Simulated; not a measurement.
# Na2N4P2, PBE: a self-consistent calculation at fixed positions

Program: an electronic-structure code (development build), plane waves with its own PAW datasets. The cell matches entry 1537232 of the Crystallography Open Database, at 0.983 times its volume per atom.

## Input

Lengths are in Å, energies in eV and positions fractional. Keys for the starting density, mixing and convergence are left out.

```yaml
crystal:
  lattice:
    - [-2.471645, 2.471645, 3.467789]
    - [2.471645, -2.471645, 3.467789]
    - [2.471645, 2.471645, -3.467789]
  atoms:
    - { symbol: Na, position: [0.5, 0.5, 0.0] }
    - { symbol: Na, position: [0.25, 0.75, 0.5] }
    - { symbol: "N", position: [0.375, 0.2489, 0.3739] }
    - { symbol: "N", position: [0.7511, 0.125, 0.1261] }
    - { symbol: "N", position: [0.875, 0.0011, 0.6261] }
    - { symbol: "N", position: [0.9989, 0.625, 0.8739] }
    - { symbol: P, position: [0.0, 0.0, 0.0] }
    - { symbol: P, position: [0.75, 0.25, 0.5] }
kpoints:
  mp_grid: { grid: [5, 5, 5], shift: [0.0, 0.0, 0.0] }
magnetization:
  spin_polarized: false
scf:
  occupations: { method: fermi_dirac }
  lower_state_search: "off"
hamiltonian:
  pseudopotentials: { kind: paw }
  xc: pbe
basis:
  ecutwfc: 420
```

## Result

- Free energy: -6025.0012 eV per cell, -753.1251 eV per atom (its zero depends on the PAW datasets)
- Energy extrapolated to zero smearing: -6025.0012 eV per cell
- Valence electrons: 48
- k-points at the start of the run: 18
- Spin: not polarised

Electrons near each atom are the smooth valence density's integral over a sphere (radii in Å: Na 1.40, N 1.02, P 1.39). The spheres may overlap, only waves up to 11 Å⁻¹ are summed, and the values aren't ionic charges.

| Atom | Electrons |
|---|---|
| Na 1 | 8.50 |
| Na 2 | 8.50 |
| N 3 | 5.38 |
| N 4 | 5.38 |
| N 5 | 5.38 |
| N 6 | 5.38 |
| P 7 | 7.85 |
| P 8 | 7.85 |

Long-wave Fourier components of the smooth valence density, as its integral over the cell times exp(-iG·r), in electrons:

| h k l | d, Å | Re | Im |
|---|---|---|---|
| 0 1 0 | 4.026 | -0.64 | 0.64 |
| 0 1 -1 | 4.026 | -0.64 | -0.64 |
| 1 0 0 | 4.026 | -0.64 | -0.64 |
| 1 0 -1 | 4.026 | -0.64 | 0.64 |
| 1 -1 -1 | 2.472 | 8.16 | 0.00 |
| 1 -1 1 | 2.472 | 8.16 | 0.00 |
| 2 0 -1 | 2.462 | 13.9 | -8.31 |
| 0 2 -1 | 2.462 | 13.9 | -8.31 |
| 1 1 0 | 2.462 | 13.9 | 8.31 |
| 1 1 -2 | 2.462 | 13.9 | 8.31 |
| 0 1 1 | 2.106 | -10.7 | -4.08 |
| 0 1 -2 | 2.106 | -4.08 | 10.7 |
| 1 0 -2 | 2.106 | -10.7 | -4.08 |
| 1 -2 0 | 2.106 | -4.08 | 10.7 |

This state isn't known to be the ground state.
